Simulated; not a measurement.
# Bi2Te4OGeBa3, r2SCAN: a self-consistent calculation at fixed positions

Program: an electronic-structure code (development build), plane waves with its own PAW datasets. The cell is a stack of two films. It was generated, and needn't be a real material.

## Input

Lengths are in Å, energies in eV and positions fractional. Keys for the starting density, mixing and convergence are left out.

```yaml
crystal:
  lattice:
    - [5.914681, 0.085338, 0.155438]
    - [0.069604, 4.763862, -0.129823]
    - [0.313123, -0.320638, 12.032627]
  atoms:
    - { symbol: Bi, position: [0.078332, 0.88775, 0.0551] }
    - { symbol: Bi, position: [0.579289, 0.361296, 0.328582] }
    - { symbol: Te, position: [0.377494, 0.876251, 0.222161] }
    - { symbol: Te, position: [0.280703, 0.39144, 0.49351] }
    - { symbol: Te, position: [0.769715, 0.899656, 0.433303] }
    - { symbol: Te, position: [0.881451, 0.384334, 0.165088] }
    - { symbol: O, position: [0.258093, 0.28684, 0.672793] }
    - { symbol: Ge, position: [0.75512, 0.787536, 0.891713] }
    - { symbol: Ba, position: [0.246006, 0.270731, 0.890925] }
    - { symbol: Ba, position: [0.745491, 0.24836, 0.666714] }
    - { symbol: Ba, position: [0.255685, 0.790643, 0.667273] }
kpoints:
  mp_grid: { grid: [3, 4, 2], shift: [0.0, 0.0, 0.0] }
magnetization:
  spin_polarized: false
scf:
  occupations: { method: fermi_dirac }
  lower_state_search: "off"
hamiltonian:
  pseudopotentials: { kind: paw }
  xc: r2scan
basis:
  ecutwfc: 500
```

## Result

- Free energy: -75564.8441 eV per cell, -6869.5313 eV per atom (its zero depends on the PAW datasets)
- Energy extrapolated to zero smearing: -75564.7272 eV per cell
- Valence electrons: 144
- k-points at the start of the run: 14
- Spin: not polarised

Electrons near each atom are the smooth valence density's integral over a sphere (radii in Å: Bi 1.40, Te 1.40, O 0.95, Ge 1.40, Ba 1.40). The spheres may overlap, only waves up to 11 Å⁻¹ are summed, and the values aren't ionic charges.

| Atom | Electrons |
|---|---|
| Bi 1 | 12.99 |
| Bi 2 | 13.05 |
| Te 3 | 14.20 |
| Te 4 | 14.36 |
| Te 5 | 14.20 |
| Te 6 | 14.23 |
| O 7 | 5.73 |
| Ge 8 | 12.69 |
| Ba 9 | 7.45 |
| Ba 10 | 7.40 |
| Ba 11 | 7.62 |

Long-wave Fourier components of the smooth valence density, as its integral over the cell times exp(-iG·r), in electrons:

| h k l | d, Å | Re | Im |
|---|---|---|---|
| 0 0 1 | 12.007 | -6.47 | -17.2 |
| 0 0 2 | 6.003 | -0.26 | -0.62 |
| 1 0 0 | 5.907 | -0.79 | -0.34 |
| 1 0 1 | 5.416 | 28.0 | 8.78 |
| 1 0 -1 | 5.191 | 11.8 | -2.57 |
| 0 1 0 | 4.757 | 3.88 | -1.09 |
| 0 1 -1 | 4.508 | 9.31 | 15.5 |
| 0 1 1 | 4.341 | 9.92 | 16.1 |
| 1 0 2 | 4.328 | -6.08 | -18.4 |
| 1 0 -2 | 4.102 | 35.7 | 14.0 |
| 0 0 3 | 4.002 | -9.43 | 3.23 |
| 0 1 -2 | 3.832 | 11.5 | 4.21 |
| 1 1 0 | 3.763 | -4.21 | 6.43 |
| 1 -1 0 | 3.650 | 10.1 | -0.49 |

This state isn't known to be the ground state.
